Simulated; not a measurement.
# Ti2Ge2Dy2, a composed functional +U: a self-consistent calculation at fixed positions

Program: an electronic-structure code (development build), plane waves with its own PAW datasets. The cell is strained, with displaced atoms. It was generated, and needn't be a real material.

## Input

Lengths are in Å, energies in eV and positions fractional. Keys for the starting density, mixing and convergence are left out.

```yaml
crystal:
  lattice:
    - [4.09936, -0.035923, 0.096154]
    - [-0.035923, 4.103, 0.021955]
    - [0.181296, 0.041396, 7.517302]
  atoms:
    - { symbol: Ti, position: [0.787091, 0.254425, 0.96882] }
    - { symbol: Ti, position: [0.277478, 0.696146, 0.016772] }
    - { symbol: Ge, position: [0.25282, 0.242866, 0.221374] }
    - { symbol: Ge, position: [0.730159, 0.745485, 0.746914] }
    - { symbol: Dy, position: [0.214444, 0.214676, 0.686274] }
    - { symbol: Dy, position: [0.710974, 0.788532, 0.378718] }
kpoints:
  mp_grid: { grid: [5, 5, 3], shift: [0.5, 0.0, 0.5] }
magnetization:
  spin_polarized: false
scf:
  occupations: { method: fermi_dirac }
hamiltonian:
  pseudopotentials: { kind: paw }
  xc: { exchange: slater, correlation: pbe }
  hubbard:
    projectors: atomic
    sites:
      - { species: Dy, l: f, u: 7.57, j: 0.71 }
      - { species: Ti, l: d, u: 4.95, j: 0.79 }
basis:
  ecutwfc: 420
```

## Result

- Free energy: -33823.8770 eV per cell, -5637.3128 eV per atom (its zero depends on the PAW datasets)
- Energy extrapolated to zero smearing: -33823.7861 eV per cell
- Valence electrons: 92
- k-points at the start of the run: 38
- Spin: not polarised

Electrons near each atom are the smooth valence density's integral over a sphere (radii in Å: Ti 1.40, Ge 1.40, Dy 1.40). The spheres may overlap, only waves up to 11 Å⁻¹ are summed, and the values aren't ionic charges.

| Atom | Electrons |
|---|---|
| Ti 1 | 10.94 |
| Ti 2 | 10.94 |
| Ge 3 | 13.15 |
| Ge 4 | 13.25 |
| Dy 5 | 18.09 |
| Dy 6 | 17.95 |

Eigenvalues of the Hubbard occupation matrices (for one spin):

- Ti 1 3d: 0.20 0.31 0.40 0.45 0.61
- Ti 2 3d: 0.22 0.28 0.35 0.50 0.60
- Dy 5 4f: 0.00 0.01 0.93 0.98 0.99 0.99 0.99
- Dy 6 4f: 0.00 0.00 0.94 0.98 0.99 1.00 1.00

Long-wave Fourier components of the smooth valence density, as its integral over the cell times exp(-iG·r), in electrons:

| h k l | d, Å | Re | Im |
|---|---|---|---|
| 0 0 1 | 7.511 | 3.34 | 5.41 |
| 0 1 0 | 4.102 | 3.98 | -0.57 |
| 1 0 0 | 4.095 | -1.39 | -0.29 |
| 0 0 2 | 3.755 | -14.5 | 1.28 |
| 1 0 1 | 3.670 | 0.56 | -2.25 |
| 0 1 1 | 3.618 | -2.97 | -7.13 |
| 0 1 -1 | 3.583 | -10.2 | -7.10 |
| 1 0 -1 | 3.526 | 2.86 | -11.5 |
| 1 -1 0 | 2.925 | 29.6 | 11.1 |
| 1 1 0 | 2.873 | -28.7 | -7.65 |
| 1 0 2 | 2.836 | -27.6 | 3.88 |
| 0 1 2 | 2.786 | -23.3 | 9.35 |
| 0 1 -2 | 2.754 | 14.6 | 6.75 |
| 1 -1 1 | 2.749 | -20.6 | 3.65 |

This state isn't known to be the ground state.
